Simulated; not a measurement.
# Ba2YCu3O7, r2SCAN: a self-consistent calculation at fixed positions

Program: an electronic-structure code (development build), plane waves with its own PAW datasets. The cell matches entry 1001455 of the Crystallography Open Database, at 0.997 times its volume per atom.

## Input

Lengths are in Å, energies in eV and positions fractional. Keys for the starting density, mixing and convergence are left out.

```yaml
crystal:
  lattice:
    - [3.81000506, 0.0, 0.0]
    - [0.0, 3.87703302, 0.0]
    - [0.0, 0.0, 11.62700347]
  atoms:
    - { symbol: Ba, position: [0.5, 0.5, 0.1827] }
    - { symbol: Ba, position: [0.5, 0.5, 0.8173] }
    - { symbol: "Y", position: [0.5, 0.5, 0.5] }
    - { symbol: Cu, position: [0.0, 0.0, 0.0] }
    - { symbol: Cu, position: [0.0, 0.0, 0.3545] }
    - { symbol: Cu, position: [0.0, 0.0, 0.6455] }
    - { symbol: O, position: [0.0, 0.0, 0.1588] }
    - { symbol: O, position: [0.0, 0.0, 0.8412] }
    - { symbol: O, position: [0.5, 0.0, 0.3775] }
    - { symbol: O, position: [0.5, 0.0, 0.6225] }
    - { symbol: O, position: [0.0, 0.5, 0.377] }
    - { symbol: O, position: [0.0, 0.5, 0.623] }
    - { symbol: O, position: [0.0, 0.5, 0.0] }
kpoints:
  mp_grid: { grid: [5, 5, 2], shift: [0.0, 0.5, 0.5] }
magnetization:
  spin_polarized: false
scf:
  occupations: { method: fermi_dirac }
  lower_state_search: "off"
hamiltonian:
  pseudopotentials: { kind: paw }
  xc: r2scan
total_charge: 2
basis:
  ecutwfc: 500
```

## Result

- Free energy: -39691.2382 eV per cell, -3053.1722 eV per atom (its zero depends on the PAW datasets)
- Energy extrapolated to zero smearing: -39691.1027 eV per cell
- Valence electrons: 128
- k-points at the start of the run: 9
- Spin: not polarised

Electrons near each atom are the smooth valence density's integral over a sphere (radii in Å: Ba 1.40, Y 1.40, Cu 1.40, O 0.95). The spheres may overlap, only waves up to 11 Å⁻¹ are summed, and the values aren't ionic charges.

| Atom | Electrons |
|---|---|
| Ba 1 | 7.29 |
| Ba 2 | 7.29 |
| Y 3 | 8.82 |
| Cu 4 | 19.23 |
| Cu 5 | 18.98 |
| Cu 6 | 18.98 |
| O 7 | 5.57 |
| O 8 | 5.57 |
| O 9 | 5.66 |
| O 10 | 5.66 |
| O 11 | 5.65 |
| O 12 | 5.65 |
| O 13 | 5.56 |

Long-wave Fourier components of the smooth valence density, as its integral over the cell times exp(-iG·r), in electrons:

| h k l | d, Å | Re | Im |
|---|---|---|---|
| 0 0 1 | 11.627 | -11.5 | 0.00 |
| 0 0 2 | 5.814 | 9.04 | 0.00 |
| 0 1 0 | 3.877 | 35.5 | 0.00 |
| 0 0 3 | 3.876 | 37.2 | 0.00 |
| 1 0 0 | 3.810 | 45.8 | 0.00 |
| 0 1 1 | 3.678 | -0.53 | 0.00 |
| 0 1 -1 | 3.678 | -0.53 | 0.00 |
| 1 0 1 | 3.621 | 9.54 | 0.00 |
| 1 0 -1 | 3.621 | 9.54 | 0.00 |
| 0 1 2 | 3.225 | -1.77 | 0.00 |
| 0 1 -2 | 3.225 | -1.77 | 0.00 |
| 1 0 2 | 3.187 | 7.45 | 0.00 |
| 1 0 -2 | 3.187 | 7.45 | 0.00 |
| 0 0 4 | 2.907 | -25.3 | 0.00 |

This state isn't known to be the ground state.
